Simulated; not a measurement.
# Ir4B4Y2, PBE: a self-consistent calculation at fixed positions

Program: an electronic-structure code (development build), plane waves with its own PAW datasets. The cell is strained, with displaced atoms. It was generated, and needn't be a real material.

## Input

Lengths are in Å, energies in eV and positions fractional. Keys for the starting density, mixing and convergence are left out.

```yaml
crystal:
  lattice:
    - [0.158553, 4.604187, 2.697639]
    - [-0.095074, -4.70431, 2.858625]
    - [5.406256, 0.198611, -2.71835]
  atoms:
    - { symbol: Ir, position: [0.75843, 0.506431, 0.999396] }
    - { symbol: Ir, position: [0.002605, 0.762965, 0.505293] }
    - { symbol: Ir, position: [0.25853, 0.506445, 0.005937] }
    - { symbol: Ir, position: [0.992536, 0.238653, 0.496025] }
    - { symbol: B, position: [0.690756, 0.800032, 0.247436] }
    - { symbol: B, position: [0.051256, 0.453448, 0.254108] }
    - { symbol: B, position: [0.303973, 0.207899, 0.756194] }
    - { symbol: B, position: [0.941501, 0.551351, 0.751054] }
    - { symbol: "Y", position: [0.374292, 0.119321, 0.244822] }
    - { symbol: "Y", position: [0.625003, 0.877813, 0.745973] }
kpoints:
  mp_grid: { grid: [4, 4, 4], shift: [0.0, 0.5, 0.5] }
magnetization:
  spin_polarized: false
scf:
  occupations: { method: fermi_dirac }
  lower_state_search: "off"
hamiltonian:
  pseudopotentials: { kind: paw }
  xc: pbe
basis:
  ecutwfc: 420
```

## Result

- Free energy: -56069.0770 eV per cell, -5606.9077 eV per atom (its zero depends on the PAW datasets)
- Energy extrapolated to zero smearing: -56069.0094 eV per cell
- Valence electrons: 102
- k-points at the start of the run: 32
- Spin: not polarised

Electrons near each atom are the smooth valence density's integral over a sphere (radii in Å: Ir 1.40, B 1.15, Y 1.40). The spheres may overlap, only waves up to 11 Å⁻¹ are summed, and the values aren't ionic charges.

| Atom | Electrons |
|---|---|
| Ir 1 | 16.67 |
| Ir 2 | 16.54 |
| Ir 3 | 16.67 |
| Ir 4 | 16.54 |
| B 5 | 3.36 |
| B 6 | 3.29 |
| B 7 | 3.30 |
| B 8 | 3.34 |
| Y 9 | 8.90 |
| Y 10 | 8.90 |

Long-wave Fourier components of the smooth valence density, as its integral over the cell times exp(-iG·r), in electrons:

| h k l | d, Å | Re | Im |
|---|---|---|---|
| 0 0 1 | 5.431 | 0.14 | -0.36 |
| 1 -1 0 | 4.647 | 0.86 | 0.04 |
| 0 1 -1 | 4.438 | -19.9 | 0.48 |
| 0 1 0 | 4.411 | -16.2 | 1.19 |
| 1 0 0 | 4.385 | 18.1 | 0.45 |
| 1 0 -1 | 4.234 | -17.5 | -0.85 |
| 1 -1 1 | 3.631 | -8.08 | -0.20 |
| 1 -1 -1 | 3.438 | 5.89 | -0.69 |
| 1 0 1 | 2.935 | -25.6 | -0.41 |
| 0 1 -2 | 2.911 | -24.7 | 0.55 |
| 0 1 1 | 2.889 | -26.4 | 0.79 |
| 1 0 -2 | 2.802 | 24.6 | -0.07 |
| 1 1 -1 | 2.776 | -1.56 | 0.00 |
| 0 0 2 | 2.715 | 21.6 | -1.15 |

This state isn't known to be the ground state.
